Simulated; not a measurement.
# Si2Ni2Ce, a composed functional: a self-consistent calculation at fixed positions

Program: an electronic-structure code (development build), plane waves with its own PAW datasets. The cell is strained, with displaced atoms. It was generated, and needn't be a real material.

## Input

Lengths are in Å, energies in eV and positions fractional. Keys for the starting density, mixing and convergence are left out.

```yaml
crystal:
  lattice:
    - [0.004012, 4.147517, 0.081565]
    - [4.07042, 0.004012, -0.014583]
    - [2.054527, 1.978938, -4.788135]
  atoms:
    - { symbol: Si, position: [0.428697, 0.388362, 0.251162] }
    - { symbol: Si, position: [0.607777, 0.64716, 0.729682] }
    - { symbol: Ni, position: [0.729968, 0.24616, 0.500786] }
    - { symbol: Ni, position: [0.202503, 0.729317, 0.516268] }
    - { symbol: Ce, position: [0.979249, 0.998452, 0.991635] }
kpoints:
  mp_grid: { grid: [3, 3, 2], shift: [0, 0, 0] }
magnetization:
  spin_polarized: false
scf:
  occupations: { method: fermi_dirac, width: 0.0193 }
hamiltonian:
  pseudopotentials: { kind: paw }
  xc: { exchange: pbesol, correlation: pbesol, exx: { coeff: 0.413 } }
basis:
  ecutwfc: 420
```

## Result

The hybrid ran on the mesh above. Its free energy and density were then corrected to a 5×5×4 mesh, by adding the change that a PBEsol run showed between the two meshes.

- Free energy: -19429.0469 eV per cell, -3885.8094 eV per atom (its zero depends on the PAW datasets)
- Valence electrons: 56
- k-points at the start of the run: 10
- Spin: not polarised

Electrons near each atom are the smooth valence density's integral over a sphere (radii in Å: Si 1.40, Ni 1.38, Ce 1.40). The spheres may overlap, only waves up to 11 Å⁻¹ are summed, and the values aren't ionic charges.

| Atom | Electrons |
|---|---|
| Si 1 | 3.64 |
| Si 2 | 3.61 |
| Ni 3 | 18.07 |
| Ni 4 | 17.94 |
| Ce 5 | 9.12 |

Long-wave Fourier components of the smooth valence density, as its integral over the cell times exp(-iG·r), in electrons:

| h k l | d, Å | Re | Im |
|---|---|---|---|
| 0 0 1 | 4.819 | -24.6 | 2.12 |
| 1 0 0 | 3.864 | 5.67 | 1.77 |
| 0 1 1 | 3.759 | 3.79 | 0.52 |
| 1 0 1 | 3.754 | 3.20 | 1.05 |
| 0 1 0 | 3.740 | 2.05 | 0.22 |
| 1 1 1 | 2.907 | -20.5 | -5.91 |
| 1 -1 0 | 2.901 | -21.0 | -3.19 |
| 1 0 -1 | 2.590 | 0.52 | -0.78 |
| 0 1 2 | 2.531 | 4.91 | 0.30 |
| 1 -1 -1 | 2.522 | 27.6 | 4.87 |
| 1 1 0 | 2.515 | 26.7 | 7.43 |
| 0 1 -1 | 2.513 | 6.21 | 0.07 |
| 1 0 2 | 2.492 | 3.37 | 0.63 |
| 1 1 2 | 2.465 | 26.5 | 5.22 |

This state isn't known to be the ground state.
